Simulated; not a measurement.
# Ni3Zn4, r2SCAN: a self-consistent calculation at fixed positions

Program: an electronic-structure code (development build), plane waves with its own PAW datasets. The cell is a crystal's, with a point defect. It was generated, and needn't be a real material.

## Input

Lengths are in Å, energies in eV and positions fractional. Keys for the starting density, mixing and convergence are left out.

```yaml
crystal:
  lattice:
    - [2.868068, 2.870578, -2.866219]
    - [-2.883964, 2.86059, 2.840336]
    - [2.866257, -0.02089, 2.843519]
  atoms:
    - { symbol: Ni, position: [0.018194, 0.01226, 0.968409] }
    - { symbol: Ni, position: [0.489552, 0.499954, 0.990904] }
    - { symbol: Ni, position: [0.758335, 0.244626, 0.49817] }
    - { symbol: Zn, position: [0.255558, 0.232296, 0.492279] }
    - { symbol: Zn, position: [0.745344, 0.74225, 0.49444] }
    - { symbol: Zn, position: [0.503012, 0.997435, 0.986835] }
    - { symbol: Zn, position: [0.032119, 0.488596, 0.999375] }
kpoints:
  mp_grid: { grid: [4, 4, 5], shift: [0.0, 0.0, 0.5] }
magnetization:
  spin_polarized: false
scf:
  occupations: { method: gaussian, width: 0.2296 }
  lower_state_search: "off"
hamiltonian:
  pseudopotentials: { kind: paw }
  xc: r2scan
basis:
  ecutwfc: 500
```

## Result

- Free energy: -30839.3466 eV per cell, -4405.6209 eV per atom (its zero depends on the PAW datasets)
- Energy extrapolated to zero smearing: -30839.3027 eV per cell
- Valence electrons: 102
- k-points at the start of the run: 42
- Spin: not polarised

Electrons near each atom are the smooth valence density's integral over a sphere (radii in Å: Ni 1.38, Zn 1.40). The spheres may overlap, only waves up to 11 Å⁻¹ are summed, and the values aren't ionic charges.

| Atom | Electrons |
|---|---|
| Ni 1 | 17.80 |
| Ni 2 | 17.79 |
| Ni 3 | 17.73 |
| Zn 4 | 11.52 |
| Zn 5 | 11.40 |
| Zn 6 | 11.45 |
| Zn 7 | 11.51 |

Long-wave Fourier components of the smooth valence density, as its integral over the cell times exp(-iG·r), in electrons:

| h k l | d, Å | Re | Im |
|---|---|---|---|
| 1 0 0 | 4.684 | -0.10 | 11.2 |
| 0 1 0 | 4.673 | 1.15 | -17.6 |
| 1 -1 0 | 4.051 | 15.6 | 3.13 |
| 0 0 1 | 4.037 | 15.0 | 3.76 |
| 0 1 -1 | 3.075 | -1.23 | 9.64 |
| 1 0 -1 | 3.064 | -1.03 | -19.1 |
| 1 0 1 | 3.052 | -0.23 | -16.5 |
| 0 1 1 | 3.035 | -1.36 | 14.7 |
| 1 -1 1 | 2.871 | 7.16 | 5.29 |
| 1 1 0 | 2.865 | 7.04 | -2.09 |
| 1 -1 -1 | 2.848 | 7.22 | 0.96 |
| 2 -1 0 | 2.445 | -2.29 | -12.3 |
| 1 -2 0 | 2.441 | -0.47 | -14.7 |
| 1 1 -1 | 2.348 | 10.9 | -1.95 |

This state isn't known to be the ground state.
